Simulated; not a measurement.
# Sc2Cl6, r2SCAN: a self-consistent calculation at fixed positions

Program: an electronic-structure code (development build), plane waves with its own PAW datasets. The cell is disordered. It was generated, and needn't be a real material.

## Input

Lengths are in Å, energies in eV and positions fractional. Keys for the starting density, mixing and convergence are left out.

```yaml
crystal:
  lattice:
    - [7.218824, 0.49464, 1.103458]
    - [0.196698, 5.316792, 0.064402]
    - [-0.767753, -0.528265, 6.057386]
  atoms:
    - { symbol: Sc, position: [0.341247, 0.131236, 0.927116] }
    - { symbol: Sc, position: [0.837596, 0.891875, 0.040255] }
    - { symbol: Cl, position: [0.164243, 0.632557, 0.696366] }
    - { symbol: Cl, position: [0.678349, 0.01525, 0.551385] }
    - { symbol: Cl, position: [0.367099, 0.818469, 0.368545] }
    - { symbol: Cl, position: [0.044211, 0.42204, 0.300131] }
    - { symbol: Cl, position: [0.659633, 0.436615, 0.287173] }
    - { symbol: Cl, position: [0.556929, 0.581778, 0.725633] }
kpoints:
  mp_grid: { grid: [3, 4, 3], shift: [0.0, 0.5, 0.0] }
magnetization:
  spin_polarized: false
scf:
  occupations: { method: methfessel_paxton, width: 0.0451 }
  lower_state_search: "off"
hamiltonian:
  pseudopotentials: { kind: paw }
  xc: r2scan
basis:
  ecutwfc: 500
```

## Result

- Free energy: -10786.0368 eV per cell, -1348.2546 eV per atom (its zero depends on the PAW datasets)
- Energy extrapolated to zero smearing: -10786.0371 eV per cell
- Valence electrons: 64
- k-points at the start of the run: 18
- Spin: not polarised

Electrons near each atom are the smooth valence density's integral over a sphere (radii in Å: Sc 1.40, Cl 1.28). The spheres may overlap, only waves up to 11 Å⁻¹ are summed, and the values aren't ionic charges.

| Atom | Electrons |
|---|---|
| Sc 1 | 8.88 |
| Sc 2 | 8.88 |
| Cl 3 | 6.10 |
| Cl 4 | 6.11 |
| Cl 5 | 6.09 |
| Cl 6 | 6.08 |
| Cl 7 | 6.07 |
| Cl 8 | 6.10 |

Long-wave Fourier components of the smooth valence density, as the integral over the cell of the density times exp(-iG·r), in electrons:

| h k l | d, Å | Re | Im |
|---|---|---|---|
| 1 0 0 | 7.275 | -7.17 | 1.51 |
| 0 0 1 | 6.107 | 0.69 | -0.81 |
| 0 1 0 | 5.273 | 1.22 | 5.86 |
| 1 0 1 | 4.744 | 9.16 | -6.24 |
| 1 0 -1 | 4.614 | -1.91 | 4.77 |
| 1 1 0 | 4.507 | -4.45 | 3.43 |
| 0 1 -1 | 4.162 | 11.0 | -5.22 |
| 1 -1 0 | 4.067 | -1.04 | 1.12 |
| 0 1 1 | 3.840 | 5.04 | -1.16 |
| 1 1 -1 | 3.720 | -0.93 | 4.39 |
| 2 0 0 | 3.638 | -6.19 | 0.55 |
| 1 1 1 | 3.539 | -12.9 | 4.32 |
| 1 -1 1 | 3.515 | 14.6 | -4.46 |
| 1 -1 -1 | 3.269 | 12.5 | -11.3 |

This state isn't known to be the ground state.
